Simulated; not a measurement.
# Cr2Na4F8, r2SCAN: a self-consistent calculation at fixed positions

Program: an electronic-structure code (development build), plane waves with its own PAW datasets. The cell is strained, with displaced atoms. It was generated, and needn't be a real material.

## Input

Lengths are in Å, energies in eV and positions fractional. Keys for the starting density, mixing and convergence are left out.

```yaml
crystal:
  lattice:
    - [3.308886, 0.03514, -0.003218]
    - [0.100224, 9.670671, 0.067636]
    - [-0.283818, 0.03712, 5.687596]
  atoms:
    - { symbol: Cr, position: [0.988569, 0.985849, 0.99407] }
    - { symbol: Cr, position: [0.016455, 0.487496, 0.539225] }
    - { symbol: Na, position: [0.508683, 0.185568, 0.402434] }
    - { symbol: Na, position: [0.536293, 0.68388, 0.095753] }
    - { symbol: Na, position: [0.487075, 0.791902, 0.607073] }
    - { symbol: Na, position: [0.452614, 0.318432, 0.932078] }
    - { symbol: F, position: [0.53358, 0.443439, 0.272674] }
    - { symbol: F, position: [0.448453, 0.947828, 0.223788] }
    - { symbol: F, position: [0.402178, 0.56376, 0.784062] }
    - { symbol: F, position: [0.566151, 0.042962, 0.771353] }
    - { symbol: F, position: [0.99537, 0.175181, 0.180244] }
    - { symbol: F, position: [0.038204, 0.68454, 0.348704] }
    - { symbol: F, position: [0.990993, 0.822589, 0.866233] }
    - { symbol: F, position: [0.960376, 0.320617, 0.627973] }
kpoints:
  mp_grid: { grid: [5, 2, 3], shift: [0.5, 0.0, 0.0] }
magnetization:
  spin_polarized: false
scf:
  occupations: { method: fermi_dirac }
  lower_state_search: "off"
hamiltonian:
  pseudopotentials: { kind: paw }
  xc: r2scan
basis:
  ecutwfc: 500
```

## Result

- Free energy: -19206.4918 eV per cell, -1371.8923 eV per atom (its zero depends on the PAW datasets)
- Energy extrapolated to zero smearing: -19206.2326 eV per cell
- Valence electrons: 120
- k-points at the start of the run: 16
- Spin: not polarised

Electrons near each atom are the smooth valence density's integral over a sphere (radii in Å: Cr 1.40, Na 1.40, F 0.96). The spheres may overlap, only waves up to 11 Å⁻¹ are summed, and the values aren't ionic charges.

| Atom | Electrons |
|---|---|
| Cr 1 | 14.01 |
| Cr 2 | 13.87 |
| Na 3 | 8.51 |
| Na 4 | 8.46 |
| Na 5 | 8.36 |
| Na 6 | 8.28 |
| F 7 | 6.71 |
| F 8 | 6.73 |
| F 9 | 6.74 |
| F 10 | 6.75 |
| F 11 | 6.76 |
| F 12 | 6.74 |
| F 13 | 6.84 |
| F 14 | 6.85 |

Long-wave Fourier components of the smooth valence density, as its integral over the cell times exp(-iG·r), in electrons:

| h k l | d, Å | Re | Im |
|---|---|---|---|
| 0 1 0 | 9.668 | -0.65 | 1.42 |
| 0 0 1 | 5.687 | 2.61 | 0.63 |
| 0 1 1 | 4.932 | 18.3 | 1.75 |
| 0 1 -1 | 4.872 | 24.4 | 6.85 |
| 0 2 0 | 4.834 | 4.49 | 2.52 |
| 0 2 1 | 3.709 | -7.34 | 5.24 |
| 0 2 -1 | 3.658 | 14.7 | -2.41 |
| 1 0 0 | 3.304 | -5.82 | -2.07 |
| 0 3 0 | 3.223 | 3.67 | -2.27 |
| 1 1 0 | 3.147 | 3.62 | 4.02 |
| 1 -1 0 | 3.106 | -1.81 | 4.89 |
| 1 0 -1 | 2.922 | -3.32 | -2.53 |
| 0 0 2 | 2.843 | 0.91 | -0.69 |
| 0 3 1 | 2.821 | 25.8 | 7.66 |

This state isn't known to be the ground state.
